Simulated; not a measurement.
# Ru2LiO6Ag3N, PBE: a self-consistent calculation at fixed positions

Program: an electronic-structure code (development build), plane waves with its own PAW datasets. The cell is a crystal's, with a point defect. It was generated, and needn't be a real material.

## Input

Lengths are in Å, energies in eV and positions fractional. Keys for the starting density, mixing and convergence are left out.

```yaml
crystal:
  lattice:
    - [2.685047, 4.49271, -0.060335]
    - [2.605426, -4.44666, -0.051758]
    - [1.924485, 0.021542, -6.340683]
  atoms:
    - { symbol: Ru, position: [0.347706, 0.670112, 0.988384] }
    - { symbol: Ru, position: [0.649647, 0.313744, 0.001656] }
    - { symbol: Li, position: [0.986867, 0.997694, 0.023759] }
    - { symbol: O, position: [0.376735, 0.395815, 0.879944] }
    - { symbol: O, position: [0.623458, 0.645281, 0.174794] }
    - { symbol: O, position: [0.740337, 0.055293, 0.859005] }
    - { symbol: O, position: [0.897381, 0.27746, 0.18] }
    - { symbol: O, position: [0.271428, 0.936976, 0.14917] }
    - { symbol: O, position: [0.084558, 0.750702, 0.852957] }
    - { symbol: Ag, position: [0.797819, 0.177238, 0.484127] }
    - { symbol: Ag, position: [0.174923, 0.808984, 0.494637] }
    - { symbol: Ag, position: [0.448272, 0.468869, 0.490415] }
    - { symbol: "N", position: [0.766308, 0.809162, 0.751905] }
kpoints:
  mp_grid: { grid: [4, 4, 3], shift: [0.5, 0.5, 0.0] }
magnetization:
  spin_polarized: false
scf:
  occupations: { method: fermi_dirac }
  lower_state_search: "off"
hamiltonian:
  pseudopotentials: { kind: paw }
  xc: pbe
basis:
  ecutwfc: 420
```

## Result

- Free energy: -38507.5962 eV per cell, -2962.1228 eV per atom (its zero depends on the PAW datasets)
- Energy extrapolated to zero smearing: -38507.4572 eV per cell
- Valence electrons: 133
- k-points at the start of the run: 24
- Spin: not polarised

Electrons near each atom are the smooth valence density's integral over a sphere (radii in Å: Ru 1.40, Li 1.40, O 0.95, Ag 1.40, N 1.02). The spheres may overlap, only waves up to 11 Å⁻¹ are summed, and the values aren't ionic charges.

| Atom | Electrons |
|---|---|
| Ru 1 | 16.22 |
| Ru 2 | 15.76 |
| Li 3 | 4.37 |
| O 4 | 5.87 |
| O 5 | 5.64 |
| O 6 | 5.77 |
| O 7 | 5.72 |
| O 8 | 5.72 |
| O 9 | 5.63 |
| Ag 10 | 18.26 |
| Ag 11 | 18.03 |
| Ag 12 | 18.10 |
| N 13 | 4.60 |

Long-wave Fourier components of the smooth valence density, as its integral over the cell times exp(-iG·r), in electrons:

| h k l | d, Å | Re | Im |
|---|---|---|---|
| 0 0 1 | 6.298 | -1.38 | -0.37 |
| 1 -1 0 | 4.469 | -12.5 | 3.39 |
| 1 0 0 | 4.414 | -14.4 | 0.63 |
| 0 1 0 | 4.353 | -8.13 | 2.15 |
| 1 0 1 | 4.193 | -9.02 | 3.80 |
| 0 1 1 | 4.137 | -9.89 | 3.88 |
| 1 -1 1 | 3.647 | -3.84 | 3.64 |
| 1 -1 -1 | 3.643 | -1.33 | -4.69 |
| 1 0 -1 | 3.224 | -7.85 | 2.02 |
| 0 1 -1 | 3.202 | 1.36 | 0.92 |
| 0 0 2 | 3.149 | 48.2 | 7.47 |
| 1 0 2 | 2.977 | -11.8 | -9.89 |
| 0 1 2 | 2.955 | -8.52 | -7.93 |
| 1 1 1 | 2.634 | -29.4 | -9.21 |

This state isn't known to be the ground state.
